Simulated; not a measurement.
# Os2Sb4, a composed functional: a self-consistent calculation at fixed positions

Program: an electronic-structure code (development build), plane waves with its own PAW datasets. The cell is a slab in vacuum. It was generated, and needn't be a real material.

## Input

Lengths are in Å, energies in eV and positions fractional. Keys for the starting density, mixing and convergence are left out.

```yaml
crystal:
  lattice:
    - [5.399874, 0.0, 0.0]
    - [-1.325701, -5.570658, 0.0]
    - [0.0, 0.0, 19.90723458]
  atoms:
    - { symbol: Os, position: [0.119181, 0.962475, 0.43818991] }
    - { symbol: Os, position: [0.686243, 0.338096, 0.47863926] }
    - { symbol: Sb, position: [0.055042, 0.69136, 0.57301955] }
    - { symbol: Sb, position: [0.545302, 0.840896, 0.49526747] }
    - { symbol: Sb, position: [0.192312, 0.235412, 0.54818569] }
    - { symbol: Sb, position: [0.198641, 0.477252, 0.42698045] }
kpoints:
  mp_grid: { grid: [4, 3, 1], shift: [0.0, 0.0, 0.0] }
magnetization:
  spin_polarized: false
scf:
  occupations: { method: fermi_dirac, width: 0.0353 }
  lower_state_search: "off"
hamiltonian:
  pseudopotentials: { kind: paw }
  xc: { exchange: r2scan, correlation: pbe }
efield:
  axis: 3
  dipole_correction: true
basis:
  ecutwfc: 500
```

## Result

- Free energy: -48777.2450 eV per cell, -8129.5408 eV per atom (its zero depends on the PAW datasets)
- Energy extrapolated to zero smearing: -48777.2356 eV per cell
- Valence electrons: 92
- k-points at the start of the run: 7
- Spin: not polarised

Electrons near each atom are the smooth valence density's integral over a sphere (radii in Å: Os 1.40, Sb 1.40). The spheres may overlap, only waves up to 11 Å⁻¹ are summed, and the values aren't ionic charges.

| Atom | Electrons |
|---|---|
| Os 1 | 14.58 |
| Os 2 | 14.46 |
| Sb 3 | 12.96 |
| Sb 4 | 13.05 |
| Sb 5 | 13.12 |
| Sb 6 | 13.10 |

Long-wave Fourier components of the smooth valence density, as its integral over the cell times exp(-iG·r), in electrons:

| h k l | d, Å | Re | Im |
|---|---|---|---|
| 0 0 1 | 19.907 | -85.6 | -4.13 |
| 0 0 2 | 9.954 | 68.3 | 7.40 |
| 0 0 3 | 6.636 | -44.8 | -9.25 |
| 0 1 0 | 5.571 | -2.94 | -0.44 |
| 0 1 1 | 5.365 | -0.13 | 0.66 |
| 0 1 -1 | 5.365 | 4.39 | 1.33 |
| 1 0 0 | 5.253 | 12.3 | -20.4 |
| 1 0 1 | 5.079 | -11.3 | 19.6 |
| 1 0 -1 | 5.079 | -8.30 | 15.5 |
| 0 0 4 | 4.977 | 21.1 | 9.55 |
| 0 1 2 | 4.861 | 3.60 | -1.69 |
| 0 1 -2 | 4.861 | -3.65 | -3.10 |
| 1 0 2 | 4.646 | 5.06 | -13.4 |
| 1 0 -2 | 4.646 | 0.85 | -6.08 |

This state isn't known to be the ground state.
